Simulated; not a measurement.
# BaCd, PBE: a self-consistent calculation at fixed positions

Program: an electronic-structure code (development build), plane waves with its own PAW datasets. The cell is a known structure type with other elements put in, at an estimated volume. It was generated, and needn't be a real material.

## Input

Lengths are in Å, energies in eV and positions fractional. Keys for the starting density, mixing and convergence are left out.

```yaml
crystal:
  lattice:
    - [4.125291, 0.0, 0.0]
    - [0.0, 4.125291, 0.0]
    - [0.0, 0.0, 4.125291]
  atoms:
    - { symbol: Ba, position: [0.5, 0.5, 0.5] }
    - { symbol: Cd, position: [0.0, 0.0, 0.0] }
kpoints:
  mp_grid: { grid: [4, 4, 4], shift: [0.5, 0.5, 0.5] }
magnetization:
  spin_polarized: false
scf:
  occupations: { method: fermi_dirac }
  lower_state_search: "off"
hamiltonian:
  pseudopotentials: { kind: paw }
  xc: pbe
basis:
  ecutwfc: 420
```

## Result

- Free energy: -14204.7013 eV per cell, -7102.3506 eV per atom (its zero depends on the PAW datasets)
- Energy extrapolated to zero smearing: -14204.6894 eV per cell
- Valence electrons: 30
- k-points at the start of the run: 4
- Spin: not polarised

Electrons near each atom are the smooth valence density's integral over a sphere (radii in Å: Ba 1.40, Cd 1.40). The spheres may overlap, only waves up to 11 Å⁻¹ are summed, and the values aren't ionic charges.

| Atom | Electrons |
|---|---|
| Ba 1 | 7.38 |
| Cd 2 | 18.73 |

Long-wave Fourier components of the smooth valence density, as its integral over the cell times exp(-iG·r), in electrons:

| h k l | d, Å | Re | Im |
|---|---|---|---|
| 0 0 1 | 4.125 | 10.7 | 0.00 |
| 0 1 0 | 4.125 | 10.7 | 0.00 |
| 1 0 0 | 4.125 | 10.7 | 0.00 |
| 0 1 1 | 2.917 | 16.4 | 0.00 |
| 0 1 -1 | 2.917 | 16.4 | 0.00 |
| 1 0 1 | 2.917 | 16.4 | 0.00 |
| 1 0 -1 | 2.917 | 16.4 | 0.00 |
| 1 1 0 | 2.917 | 16.4 | 0.00 |
| 1 -1 0 | 2.917 | 16.4 | 0.00 |
| 1 1 1 | 2.382 | 9.07 | 0.00 |
| 1 1 -1 | 2.382 | 9.07 | 0.00 |
| 1 -1 1 | 2.382 | 9.07 | 0.00 |
| 1 -1 -1 | 2.382 | 9.07 | 0.00 |
| 0 0 2 | 2.063 | 10.7 | 0.00 |

This state isn't known to be the ground state.
